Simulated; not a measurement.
# YTm3, PBE +U: a self-consistent calculation at fixed positions

Program: an electronic-structure code (development build), plane waves with its own PAW datasets. The cell is a known structure type with other elements put in, at an estimated volume. It was generated, and needn't be a real material.

## Input

Lengths are in Å, energies in eV and positions fractional. Keys for the starting density, mixing and convergence are left out.

```yaml
crystal:
  lattice:
    - [4.53577696, 0.0, 0.0]
    - [0.0, 4.53577696, 0.0]
    - [0.0, 0.0, 4.53577696]
  atoms:
    - { symbol: "Y", position: [0.0, 0.0, 0.0] }
    - { symbol: Tm, position: [0.0, 0.5, 0.5], spin: 2.0 }
    - { symbol: Tm, position: [0.5, 0.0, 0.5], spin: 2.0 }
    - { symbol: Tm, position: [0.5, 0.5, 0.0], spin: 2.0 }
kpoints:
  mp_grid: { grid: [4, 4, 4], shift: [0.0, 0.0, 0.0] }
magnetization:
  spin_polarized: true
scf:
  occupations: { method: fermi_dirac }
  lower_state_search: full
hamiltonian:
  pseudopotentials: { kind: paw }
  xc: pbe
  hubbard:
    projectors: all-electron-ortho-atomic
    sites: [{ species: Tm, l: f, u_eff: 3.62 }]
basis:
  ecutwfc: 420
```

## Result

- Free energy: -42579.6888 eV per cell, -10644.9222 eV per atom (its zero depends on the PAW datasets)
- Energy extrapolated to zero smearing: -42579.5991 eV per cell
- Valence electrons: 80
- k-points at the start of the run: 36 (the crystal's symmetry wasn't imposed)
- Spin: collinear
- Total spin moment of the cell: about 1.1 μB

Electrons near each atom are the smooth valence density's integral over a sphere (radii in Å: Y 1.40, Tm 1.40). The spheres may overlap, only waves up to 11 Å⁻¹ are summed, and the values aren't ionic charges. The spin moments are the program's own, from other spheres that don't overlap.

| Atom | Electrons | Spin moment, μB |
|---|---|---|
| Y 1 | 9.22 | -0.01 |
| Tm 2 | 21.21 | -1.17 |
| Tm 3 | 21.21 | 1.16 |
| Tm 4 | 21.21 | 1.16 |

Long-wave Fourier components of the smooth valence density, as its integral over the cell times exp(-iG·r), in electrons:

| h k l | d, Å | Re | Im |
|---|---|---|---|
| 0 0 1 | 4.536 | -11.4 | 0.00 |
| 0 1 0 | 4.536 | -11.4 | 0.00 |
| 1 0 0 | 4.536 | -11.4 | 0.00 |
| 0 1 1 | 3.207 | -10.7 | 0.00 |
| 0 1 -1 | 3.207 | -10.7 | 0.00 |
| 1 0 1 | 3.207 | -10.7 | 0.00 |
| 1 0 -1 | 3.207 | -10.7 | 0.00 |
| 1 1 0 | 3.207 | -10.7 | 0.00 |
| 1 -1 0 | 3.207 | -10.7 | 0.00 |
| 1 1 1 | 2.619 | 47.9 | 0.00 |
| 1 1 -1 | 2.619 | 47.9 | 0.00 |
| 1 -1 1 | 2.619 | 47.9 | 0.00 |
| 1 -1 -1 | 2.619 | 47.9 | 0.00 |
| 0 0 2 | 2.268 | 42.8 | 0.00 |

This state isn't known to be the ground state. An open f shell has many self-consistent states, and a run often ends in a higher one.
